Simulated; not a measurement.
# RbHgF3, a composed functional: a self-consistent calculation at fixed positions

Program: an electronic-structure code (development build), plane waves with its own PAW datasets. The cell is disordered. It was generated, and needn't be a real material.

## Input

Lengths are in Å, energies in eV and positions fractional. Keys for the starting density, mixing and convergence are left out.

```yaml
crystal:
  lattice:
    - [5.012953, 0.152331, 0.085283]
    - [0.888084, 3.876542, -0.024216]
    - [0.062851, -0.930509, 4.694686]
  atoms:
    - { symbol: Rb, position: [0.050851, 0.065581, 0.479317] }
    - { symbol: Hg, position: [0.613153, 0.427947, 0.048284] }
    - { symbol: F, position: [0.17801, 0.569487, 0.918869] }
    - { symbol: F, position: [0.489989, 0.908502, 0.851706] }
    - { symbol: F, position: [0.616508, 0.736211, 0.493111] }
kpoints:
  mp_grid: { grid: [4, 5, 4], shift: [0.5, 0.0, 0.0] }
magnetization:
  spin_polarized: false
scf:
  occupations: { method: methfessel_paxton, width: 0.1646 }
  lower_state_search: "off"
hamiltonian:
  pseudopotentials: { kind: paw }
  xc:
    exchange: { pbe: { weight: 1.0, kappa: 0.736, mu: 0.207 } }
    correlation: pbesol
basis:
  ecutwfc: 420
```

## Result

- Free energy: -19496.3012 eV per cell, -3899.2602 eV per atom (its zero depends on the PAW datasets)
- Energy extrapolated to zero smearing: -19496.3015 eV per cell
- Valence electrons: 50
- k-points at the start of the run: 40
- Spin: not polarised

Electrons near each atom are the smooth valence density's integral over a sphere (radii in Å: Rb 1.40, Hg 1.40, F 0.96). The spheres may overlap, only waves up to 11 Å⁻¹ are summed, and the values aren't ionic charges.

| Atom | Electrons |
|---|---|
| Rb 1 | 7.47 |
| Hg 2 | 18.43 |
| F 3 | 6.64 |
| F 4 | 6.64 |
| F 5 | 6.63 |

Long-wave Fourier components of the smooth valence density, as the integral over the cell of the density times exp(-iG·r), in electrons:

| h k l | d, Å | Re | Im |
|---|---|---|---|
| 1 0 0 | 4.839 | -14.6 | 6.68 |
| 0 0 1 | 4.683 | 12.3 | 2.35 |
| 0 1 0 | 3.766 | -9.18 | 3.35 |
| 1 0 1 | 3.502 | -5.90 | 0.76 |
| 1 1 0 | 3.442 | 8.65 | -9.02 |
| 0 1 -1 | 3.282 | -11.5 | -9.77 |
| 1 0 -1 | 3.244 | -16.3 | 1.77 |
| 1 1 -1 | 2.968 | 10.5 | 14.3 |
| 0 1 1 | 2.679 | -18.7 | -1.09 |
| 1 -1 0 | 2.654 | 3.17 | -0.88 |
| 1 1 1 | 2.612 | 6.74 | -0.47 |
| 1 -1 1 | 2.519 | -14.8 | -15.9 |
| 2 0 0 | 2.420 | 6.02 | -19.7 |
| 0 0 2 | 2.342 | 16.5 | 3.92 |

This state isn't known to be the ground state.
